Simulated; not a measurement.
# RhFe, HSE06: a self-consistent calculation at fixed positions

Program: an electronic-structure code (development build), plane waves with its own PAW datasets. The cell is a known structure type with other elements put in, at an estimated volume. It was generated, and needn't be a real material.

## Input

Lengths are in Å, energies in eV and positions fractional. Keys for the starting density, mixing and convergence are left out.

```yaml
crystal:
  lattice:
    - [2.933119, 0.0, 0.0]
    - [0.0, 2.933119, 0.0]
    - [0.0, 0.0, 2.933119]
  atoms:
    - { symbol: Rh, position: [0.5, 0.5, 0.5], spin: 1.0 }
    - { symbol: Fe, position: [0.0, 0.0, 0.0], spin: 4.0 }
kpoints:
  mp_grid: { grid: [4, 4, 4], shift: [0, 0, 0] }
magnetization:
  spin_polarized: true
scf:
  occupations: { method: fermi_dirac }
hamiltonian:
  pseudopotentials: { kind: paw }
  xc: hse06
basis:
  ecutwfc: 420
```

## Result

The hybrid ran on the mesh above. Its free energy and density were then corrected to a 6×6×6 mesh, by adding the change that a PBE run showed between the two meshes.

- Free energy: -10884.7480 eV per cell, -5442.3740 eV per atom (its zero depends on the PAW datasets)
- Valence electrons: 33
- Spin: collinear
- Total spin moment of the cell: about 4.3 μB

Electrons near each atom are the smooth valence density's integral over a sphere (radii in Å: Rh 1.40, Fe 1.40). The spheres may overlap, only waves up to 11 Å⁻¹ are summed, and the values aren't ionic charges. The spin moments are the program's own, from other spheres that don't overlap.

| Atom | Electrons | Spin moment, μB |
|---|---|---|
| Rh 1 | 16.64 | 1.03 |
| Fe 2 | 15.84 | 3.61 |

Long-wave Fourier components of the smooth valence density, as its integral over the cell times exp(-iG·r), in electrons:

| h k l | d, Å | Re | Im |
|---|---|---|---|
| 0 0 1 | 2.933 | 0.66 | 0.00 |
| 0 1 0 | 2.933 | 0.68 | 0.00 |
| 1 0 0 | 2.933 | 0.66 | 0.00 |
| 0 1 1 | 2.074 | 15.6 | 0.00 |
| 0 1 -1 | 2.074 | 15.6 | 0.00 |
| 1 0 1 | 2.074 | 15.6 | 0.00 |
| 1 0 -1 | 2.074 | 15.6 | 0.00 |
| 1 1 0 | 2.074 | 15.6 | 0.00 |
| 1 -1 0 | 2.074 | 15.6 | 0.00 |
| 1 1 1 | 1.693 | 2.04 | 0.00 |
| 1 1 -1 | 1.693 | 2.04 | 0.00 |
| 1 -1 1 | 1.693 | 2.04 | 0.00 |
| 1 -1 -1 | 1.693 | 2.04 | 0.00 |
| 0 0 2 | 1.467 | 9.25 | 0.00 |

This state isn't known to be the ground state.
